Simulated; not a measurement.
# YGe2Rh2, HSE06: a self-consistent calculation at fixed positions

Program: an electronic-structure code (development build), plane waves with its own PAW datasets. The cell is a known structure type with other elements put in, at an estimated volume. It was generated, and needn't be a real material.

## Input

Lengths are in Å, energies in eV and positions fractional. Keys for the starting density, mixing and convergence are left out.

```yaml
crystal:
  lattice:
    - [0.0, 4.134537, 0.0]
    - [4.134537, 0.0, 0.0]
    - [2.067269, 2.067269, -5.087399]
  atoms:
    - { symbol: "Y", position: [0.0, 0.0, 0.0] }
    - { symbol: Ge, position: [0.375, 0.375, 0.25] }
    - { symbol: Ge, position: [0.625, 0.625, 0.75] }
    - { symbol: Rh, position: [0.75, 0.25, 0.5] }
    - { symbol: Rh, position: [0.25, 0.75, 0.5] }
kpoints:
  mp_grid: { grid: [3, 3, 2], shift: [0, 0, 0] }
magnetization:
  spin_polarized: false
scf:
  occupations: { method: gaussian, width: 0.0107 }
hamiltonian:
  pseudopotentials: { kind: paw }
  xc: hse06
basis:
  ecutwfc: 420
```

## Result

The hybrid ran on the mesh above. Its free energy and density were then corrected to a 5×5×4 mesh, by adding the change that a PBE run showed between the two meshes.

- Free energy: -25257.6551 eV per cell, -5051.5310 eV per atom (its zero depends on the PAW datasets)
- Valence electrons: 73
- k-points at the start of the run: 8
- Spin: not polarised

Electrons near each atom are the smooth valence density's integral over a sphere (radii in Å: Y 1.40, Ge 1.40, Rh 1.40). The spheres may overlap, only waves up to 11 Å⁻¹ are summed, and the values aren't ionic charges.

| Atom | Electrons |
|---|---|
| Y 1 | 8.84 |
| Ge 2 | 13.41 |
| Ge 3 | 13.41 |
| Rh 4 | 16.55 |
| Rh 5 | 16.55 |

Long-wave Fourier components of the smooth valence density, as its integral over the cell times exp(-iG·r), in electrons:

| h k l | d, Å | Re | Im |
|---|---|---|---|
| 0 0 1 | 5.087 | -20.7 | 0.00 |
| 0 1 0 | 3.830 | -8.81 | 0.00 |
| 0 1 1 | 3.830 | -8.81 | 0.00 |
| 1 0 0 | 3.830 | -8.81 | 0.00 |
| 1 0 1 | 3.830 | -8.81 | 0.00 |
| 1 1 1 | 2.924 | 2.97 | 0.00 |
| 1 -1 0 | 2.924 | 2.96 | 0.00 |
| 0 1 -1 | 2.622 | 16.9 | 0.00 |
| 0 1 2 | 2.622 | 16.9 | 0.00 |
| 1 0 2 | 2.622 | 16.9 | 0.00 |
| 1 0 -1 | 2.622 | 16.9 | 0.00 |
| 0 0 2 | 2.544 | 4.83 | 0.00 |
| 1 1 0 | 2.535 | 22.4 | 0.00 |
| 1 1 2 | 2.535 | 22.4 | 0.00 |

This state isn't known to be the ground state.
